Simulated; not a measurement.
# N2C8Br4Pd2, a composed functional: a self-consistent calculation at fixed positions

Program: an electronic-structure code (development build), plane waves with its own PAW datasets. The cell is a known structure type with other elements put in, then strained and with its atoms displaced. It was generated, and needn't be a real material.

## Input

Lengths are in Å, energies in eV and positions fractional. Keys for the starting density, mixing and convergence are left out.

```yaml
crystal:
  lattice:
    - [0.017268, 6.639582, -0.00039]
    - [6.792813, -3.302057, -0.038732]
    - [-1.959712, 3.315006, -7.880613]
  atoms:
    - { symbol: "N", position: [0.880972, 0.86963, 0.119426] }
    - { symbol: "N", position: [0.122122, 0.128526, 0.879653] }
    - { symbol: C, position: [0.848658, 0.002415, 0.293872] }
    - { symbol: C, position: [0.148184, 0.991744, 0.710984] }
    - { symbol: C, position: [0.757047, 0.649807, 0.135416] }
    - { symbol: C, position: [0.238996, 0.347663, 0.866058] }
    - { symbol: C, position: [0.763728, 0.892372, 0.016213] }
    - { symbol: C, position: [0.87492, 0.101891, 0.982324] }
    - { symbol: C, position: [0.249784, 0.106769, 0.98004] }
    - { symbol: C, position: [0.124092, 0.902428, 0.018572] }
    - { symbol: Br, position: [0.155782, 0.623611, 0.327599] }
    - { symbol: Br, position: [0.856774, 0.379539, 0.672694] }
    - { symbol: Pd, position: [0.255872, 0.500877, 0.502889] }
    - { symbol: Pd, position: [0.74808, 0.500936, 0.496116] }
    - { symbol: Br, position: [0.452747, 0.249818, 0.34285] }
    - { symbol: Br, position: [0.55088, 0.750065, 0.654507] }
kpoints:
  mp_grid: { grid: [3, 3, 3], shift: [0.5, 0.0, 0.5] }
magnetization:
  spin_polarized: false
scf:
  occupations: { method: fermi_dirac }
  lower_state_search: "off"
hamiltonian:
  pseudopotentials: { kind: paw }
  xc: { exchange: rpbe, correlation: pbe }
basis:
  ecutwfc: 420
```

## Result

- Free energy: -27874.1256 eV per cell, -1742.1329 eV per atom (its zero depends on the PAW datasets)
- Energy extrapolated to zero smearing: -27873.8181 eV per cell
- Valence electrons: 106
- k-points at the start of the run: 14
- Spin: not polarised

Electrons near each atom are the smooth valence density's integral over a sphere (radii in Å: N 1.02, C 1.06, Br 1.40, Pd 1.40). The spheres may overlap, only waves up to 11 Å⁻¹ are summed, and the values aren't ionic charges.

| Atom | Electrons |
|---|---|
| N 1 | 5.57 |
| N 2 | 5.55 |
| C 3 | 3.42 |
| C 4 | 3.47 |
| C 5 | 3.32 |
| C 6 | 3.34 |
| C 7 | 3.92 |
| C 8 | 3.89 |
| C 9 | 3.90 |
| C 10 | 3.98 |
| Br 11 | 6.07 |
| Br 12 | 6.07 |
| Pd 13 | 17.24 |
| Pd 14 | 17.20 |
| Br 15 | 6.07 |
| Br 16 | 6.07 |

Long-wave Fourier components of the smooth valence density, as the integral over the cell of the density times exp(-iG·r), in electrons:

| h k l | d, Å | Re | Im |
|---|---|---|---|
| 0 0 1 | 7.892 | -21.8 | -0.07 |
| 0 1 0 | 6.608 | -20.6 | 0.34 |
| 0 1 -1 | 5.785 | 39.1 | -0.57 |
| 1 0 0 | 5.770 | 10.7 | -0.13 |
| 1 -1 1 | 5.748 | 10.6 | -0.53 |
| 1 0 1 | 5.378 | 16.6 | 0.33 |
| 1 -1 0 | 5.360 | 16.0 | -0.06 |
| 0 1 1 | 4.562 | 48.1 | -0.20 |
| 1 0 -1 | 4.166 | 5.74 | -0.46 |
| 1 -1 2 | 4.158 | 7.06 | 0.01 |
| 0 0 2 | 3.946 | 26.1 | 0.41 |
| 0 1 -2 | 3.808 | -32.8 | -0.05 |
| 1 1 0 | 3.751 | 0.50 | 0.03 |
| 1 0 2 | 3.747 | 15.7 | -0.03 |

This state isn't known to be the ground state.
